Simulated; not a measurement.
# Cr4S8Cd2, a composed functional: a self-consistent calculation at fixed positions

Program: an electronic-structure code (development build), plane waves with its own PAW datasets. The cell is disordered. It was generated, and needn't be a real material.

## Input

Lengths are in Å, energies in eV and positions fractional. Keys for the starting density, mixing and convergence are left out.

```yaml
crystal:
  lattice:
    - [7.445664, 2.065536, 0.34762]
    - [0.380063, 6.49059, 0.080531]
    - [1.523351, 0.281109, 6.055962]
  atoms:
    - { symbol: Cr, position: [0.696766, 0.940312, 0.066926] }
    - { symbol: Cr, position: [0.764897, 0.560124, 0.370351] }
    - { symbol: Cr, position: [0.951245, 0.030643, 0.503768] }
    - { symbol: Cr, position: [0.216768, 0.279755, 0.563811] }
    - { symbol: S, position: [0.408255, 0.856961, 0.404936] }
    - { symbol: S, position: [0.907963, 0.651164, 0.709592] }
    - { symbol: S, position: [0.346477, 0.279379, 0.102801] }
    - { symbol: S, position: [0.602822, 0.23041, 0.418969] }
    - { symbol: S, position: [0.983532, 0.125421, 0.913772] }
    - { symbol: S, position: [0.107745, 0.645387, 0.253363] }
    - { symbol: S, position: [0.244725, 0.948403, 0.09841] }
    - { symbol: S, position: [0.562441, 0.861772, 0.725173] }
    - { symbol: Cd, position: [0.647311, 0.420024, 0.85026] }
    - { symbol: Cd, position: [0.244818, 0.660798, 0.78721] }
kpoints:
  mp_grid: { grid: [3, 3, 3], shift: [0.5, 0.0, 0.0] }
magnetization:
  spin_polarized: false
scf:
  occupations: { method: gaussian, width: 0.0133 }
  lower_state_search: "off"
hamiltonian:
  pseudopotentials: { kind: paw }
  xc: { exchange: rpbe, correlation: lda }
basis:
  ecutwfc: 420
```

## Result

- Free energy: -37632.6291 eV per cell, -2688.0449 eV per atom (its zero depends on the PAW datasets)
- Energy extrapolated to zero smearing: -37632.6277 eV per cell
- Valence electrons: 144
- k-points at the start of the run: 14
- Spin: not polarised

Electrons near each atom are the smooth valence density's integral over a sphere (radii in Å: Cr 1.40, S 1.32, Cd 1.40). The spheres may overlap, only waves up to 11 Å⁻¹ are summed, and the values aren't ionic charges.

| Atom | Electrons |
|---|---|
| Cr 1 | 12.77 |
| Cr 2 | 12.76 |
| Cr 3 | 12.75 |
| Cr 4 | 12.76 |
| S 5 | 5.22 |
| S 6 | 5.25 |
| S 7 | 5.19 |
| S 8 | 5.17 |
| S 9 | 5.22 |
| S 10 | 5.20 |
| S 11 | 5.18 |
| S 12 | 5.20 |
| Cd 13 | 18.62 |
| Cd 14 | 18.63 |

Long-wave Fourier components of the smooth valence density, as its integral over the cell times exp(-iG·r), in electrons:

| h k l | d, Å | Re | Im |
|---|---|---|---|
| 1 0 0 | 7.020 | -1.12 | 5.52 |
| 0 1 0 | 6.151 | -7.07 | 4.85 |
| 0 0 1 | 5.980 | -4.80 | 19.0 |
| 1 1 0 | 5.587 | 12.3 | 1.81 |
| 1 0 1 | 5.363 | -4.93 | 3.93 |
| 1 1 1 | 4.570 | 7.27 | 31.4 |
| 0 1 -1 | 4.342 | 1.31 | 23.1 |
| 0 1 1 | 4.235 | -1.39 | -9.38 |
| 1 -1 0 | 4.035 | 5.29 | -2.50 |
| 1 0 -1 | 4.025 | -26.5 | 8.17 |
| 1 1 -1 | 3.724 | 11.2 | -12.5 |
| 1 -1 1 | 3.663 | -18.3 | -3.49 |
| 2 1 0 | 3.575 | 16.6 | 3.49 |
| 2 1 1 | 3.523 | -18.2 | -12.7 |

This state isn't known to be the ground state.
